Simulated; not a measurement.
# Se8Cr2Nb4, a composed functional: a self-consistent calculation at fixed positions

Program: an electronic-structure code (development build), plane waves with its own PAW datasets. The cell is strained, with displaced atoms. It was generated, and needn't be a real material.

## Input

Lengths are in Å, energies in eV and positions fractional. Keys for the starting density, mixing and convergence are left out.

```yaml
crystal:
  lattice:
    - [0.087696, 7.035428, 0.079499]
    - [3.950692, -1.646052, 5.454812]
    - [3.360125, 3.493273, -5.635099]
  atoms:
    - { symbol: Se, position: [0.352818, 0.282041, 0.9051] }
    - { symbol: Se, position: [0.793661, 0.258532, 0.934748] }
    - { symbol: Se, position: [0.180823, 0.735338, 0.058723] }
    - { symbol: Se, position: [0.643796, 0.738316, 0.962082] }
    - { symbol: Cr, position: [0.973303, 0.987497, 0.98549] }
    - { symbol: Cr, position: [0.517458, 0.01158, 0.00967] }
    - { symbol: Se, position: [0.163049, 0.84439, 0.58336] }
    - { symbol: Se, position: [0.658441, 0.820728, 0.599223] }
    - { symbol: Se, position: [0.298987, 0.174373, 0.459701] }
    - { symbol: Se, position: [0.828549, 0.203933, 0.451105] }
    - { symbol: Nb, position: [0.489817, 0.495778, 0.265183] }
    - { symbol: Nb, position: [0.870546, 0.517727, 0.39425] }
    - { symbol: Nb, position: [0.04071, 0.543397, 0.721593] }
    - { symbol: Nb, position: [0.509518, 0.475349, 0.66919] }
kpoints:
  mp_grid: { grid: [3, 3, 3], shift: [0.0, 0.5, 0.5] }
magnetization:
  spin_polarized: false
scf:
  occupations: { method: fermi_dirac }
  lower_state_search: "off"
hamiltonian:
  pseudopotentials: { kind: paw }
  xc: { exchange: rpbe, correlation: lda }
basis:
  ecutwfc: 420
```

## Result

- Free energy: -69340.7493 eV per cell, -4952.9107 eV per atom (its zero depends on the PAW datasets)
- Energy extrapolated to zero smearing: -69340.5294 eV per cell
- Valence electrons: 208
- k-points at the start of the run: 14
- Spin: not polarised

Electrons near each atom are the smooth valence density's integral over a sphere (radii in Å: Se 1.40, Cr 1.40, Nb 1.40). The spheres may overlap, only waves up to 11 Å⁻¹ are summed, and the values aren't ionic charges.

| Atom | Electrons |
|---|---|
| Se 1 | 15.18 |
| Se 2 | 15.26 |
| Se 3 | 15.07 |
| Se 4 | 15.55 |
| Cr 5 | 13.12 |
| Cr 6 | 13.79 |
| Se 7 | 15.17 |
| Se 8 | 15.38 |
| Se 9 | 15.11 |
| Se 10 | 15.29 |
| Nb 11 | 11.14 |
| Nb 12 | 11.71 |
| Nb 13 | 11.23 |
| Nb 14 | 11.79 |

Long-wave Fourier components of the smooth valence density, as its integral over the cell times exp(-iG·r), in electrons:

| h k l | d, Å | Re | Im |
|---|---|---|---|
| 1 0 0 | 6.221 | -9.45 | 7.96 |
| 0 1 0 | 6.190 | 0.93 | 0.75 |
| 0 0 1 | 6.017 | 8.74 | 22.7 |
| 1 0 1 | 5.687 | -11.1 | 0.87 |
| 0 1 -1 | 5.580 | 19.9 | 5.26 |
| 1 -1 1 | 5.370 | -7.56 | 16.7 |
| 1 -1 0 | 4.419 | 2.49 | -8.60 |
| 1 1 0 | 4.358 | 8.69 | 1.54 |
| 1 -1 2 | 3.691 | -8.43 | 8.22 |
| 0 1 1 | 3.643 | 4.59 | 6.82 |
| 1 0 -1 | 3.627 | -7.58 | 2.75 |
| 1 1 1 | 3.550 | -1.13 | 5.47 |
| 1 1 -1 | 3.509 | 12.3 | 24.7 |
| 2 0 1 | 3.412 | 33.2 | -5.17 |

This state isn't known to be the ground state.
